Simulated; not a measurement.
# Se6Pt4, PBEsol: a self-consistent calculation at fixed positions

Program: an electronic-structure code (development build), plane waves with its own PAW datasets. The cell is a known structure type with other elements put in, at an estimated volume, with no exact symmetry. It was generated, and needn't be a real material.

## Input

Lengths are in Å, energies in eV and positions fractional. Keys for the starting density, mixing and convergence are left out.

```yaml
crystal:
  lattice:
    - [-0.03694292, 7.17927204, 0.14540991]
    - [6.04906844, -3.62169336, -0.14433356]
    - [3.98129537, -0.15618038, -6.4004678]
  atoms:
    - { symbol: Se, position: [0.752687, 0.344661, 0.997991] }
    - { symbol: Se, position: [0.58007, 0.313483, 0.521269] }
    - { symbol: Se, position: [0.108994, 0.019719, 0.986628] }
    - { symbol: Se, position: [0.927344, 0.995971, 0.494686] }
    - { symbol: Se, position: [0.40569, 0.645195, 0.010903] }
    - { symbol: Se, position: [0.239826, 0.649115, 0.50686] }
    - { symbol: Pt, position: [0.452075, 0.067501, 0.894876] }
    - { symbol: Pt, position: [0.613638, 0.064781, 0.380888] }
    - { symbol: Pt, position: [0.115312, 0.422003, 0.854928] }
    - { symbol: Pt, position: [0.303196, 0.405753, 0.383117] }
kpoints:
  mp_grid: { grid: [3, 4, 3], shift: [0.5, 0.5, 0.0] }
magnetization:
  spin_polarized: false
scf:
  occupations: { method: fermi_dirac }
  lower_state_search: "off"
hamiltonian:
  pseudopotentials: { kind: paw }
  xc: pbesol
basis:
  ecutwfc: 420
```

## Result

- Free energy: -82078.2381 eV per cell, -8207.8238 eV per atom (its zero depends on the PAW datasets)
- Energy extrapolated to zero smearing: -82078.0677 eV per cell
- Valence electrons: 168
- k-points at the start of the run: 18
- Spin: not polarised

Electrons near each atom are the smooth valence density's integral over a sphere (radii in Å: Se 1.40, Pt 1.40). The spheres may overlap, only waves up to 11 Å⁻¹ are summed, and the values aren't ionic charges.

| Atom | Electrons |
|---|---|
| Se 1 | 15.01 |
| Se 2 | 15.06 |
| Se 3 | 14.92 |
| Se 4 | 14.81 |
| Se 5 | 15.05 |
| Se 6 | 15.24 |
| Pt 7 | 17.04 |
| Pt 8 | 16.91 |
| Pt 9 | 17.09 |
| Pt 10 | 17.01 |

Long-wave Fourier components of the smooth valence density, as its integral over the cell times exp(-iG·r), in electrons:

| h k l | d, Å | Re | Im |
|---|---|---|---|
| 0 0 1 | 6.349 | -1.10 | 3.31 |
| 1 0 0 | 5.898 | -19.3 | -23.2 |
| 1 -1 0 | 5.825 | -18.8 | 16.6 |
| 0 1 1 | 5.758 | 0.99 | -2.81 |
| 1 -1 -1 | 5.286 | -16.5 | -0.36 |
| 1 0 1 | 5.084 | 13.3 | 2.93 |
| 0 1 0 | 5.083 | -0.30 | -30.7 |
| 1 0 -1 | 3.823 | -1.81 | -16.1 |
| 0 1 2 | 3.747 | 26.3 | 3.46 |
| 1 -1 1 | 3.707 | -1.13 | -16.7 |
| 2 -1 0 | 3.587 | 57.5 | -2.45 |
| 1 -2 -1 | 3.523 | -4.26 | -58.8 |
| 1 1 1 | 3.492 | 1.31 | -62.8 |
| 1 -1 -2 | 3.302 | 12.9 | 6.36 |

This state isn't known to be the ground state.
